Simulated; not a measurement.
# ThC, r2SCAN: a self-consistent calculation at fixed positions

Program: an electronic-structure code (development build), plane waves with its own PAW datasets. The cell matches entry 2106136 of the Crystallography Open Database, at 1.016 times its volume per atom.

## Input

Lengths are in Å, energies in eV and positions fractional. Keys for the starting density, mixing and convergence are left out.

```yaml
crystal:
  lattice:
    - [0.0, 2.9184, 2.9184]
    - [2.9184, 0.0, 2.9184]
    - [2.9184, 2.9184, 0.0]
  atoms:
    - { symbol: Th, position: [0.0, 0.0, 0.0], spin: 0.5 }
    - { symbol: C, position: [0.5, 0.5, 0.5], spin: 0.5 }
kpoints:
  mp_grid: { grid: [5, 5, 5], shift: [0.0, 0.0, 0.0] }
magnetization:
  spin_polarized: true
scf:
  occupations: { method: fermi_dirac, width: 0.0417 }
hamiltonian:
  pseudopotentials: { kind: paw }
  xc: r2scan
basis:
  ecutwfc: 500
total_charge: -1.0
```

## Result

- Free energy: -13484.9958 eV per cell, -6742.4979 eV per atom (its zero depends on the PAW datasets)
- Energy extrapolated to zero smearing: -13484.9895 eV per cell
- Valence electrons: 17
- k-points at the start of the run: 10
- Spin: collinear, with every site's spin moment under 0.01 μB

Electrons near each atom are the smooth valence density's integral over a sphere (radii in Å: Th 1.40, C 1.06). The spheres may overlap, only waves up to 11 Å⁻¹ are summed, and the values aren't ionic charges.

| Atom | Electrons |
|---|---|
| Th 1 | 8.60 |
| C 2 | 3.51 |

Long-wave Fourier components of the smooth valence density, as its integral over the cell times exp(-iG·r), in electrons:

| h k l | d, Å | Re | Im |
|---|---|---|---|
| 0 0 1 | 3.370 | 1.94 | 0.00 |
| 0 1 0 | 3.370 | 1.94 | 0.00 |
| 1 0 0 | 3.370 | 1.94 | 0.00 |
| 1 1 1 | 3.370 | 1.94 | 0.00 |
| 0 1 1 | 2.918 | 5.90 | 0.00 |
| 1 0 1 | 2.918 | 5.90 | 0.00 |
| 1 1 0 | 2.918 | 5.90 | 0.00 |
| 0 1 -1 | 2.064 | 2.42 | 0.00 |
| 1 0 -1 | 2.064 | 2.42 | 0.00 |
| 1 1 2 | 2.064 | 2.42 | 0.00 |
| 1 2 1 | 2.064 | 2.42 | 0.00 |
| 1 -1 0 | 2.064 | 2.42 | 0.00 |
| 2 1 1 | 2.064 | 2.42 | 0.00 |
| 0 1 2 | 1.760 | -0.25 | 0.00 |

This state isn't known to be the ground state.
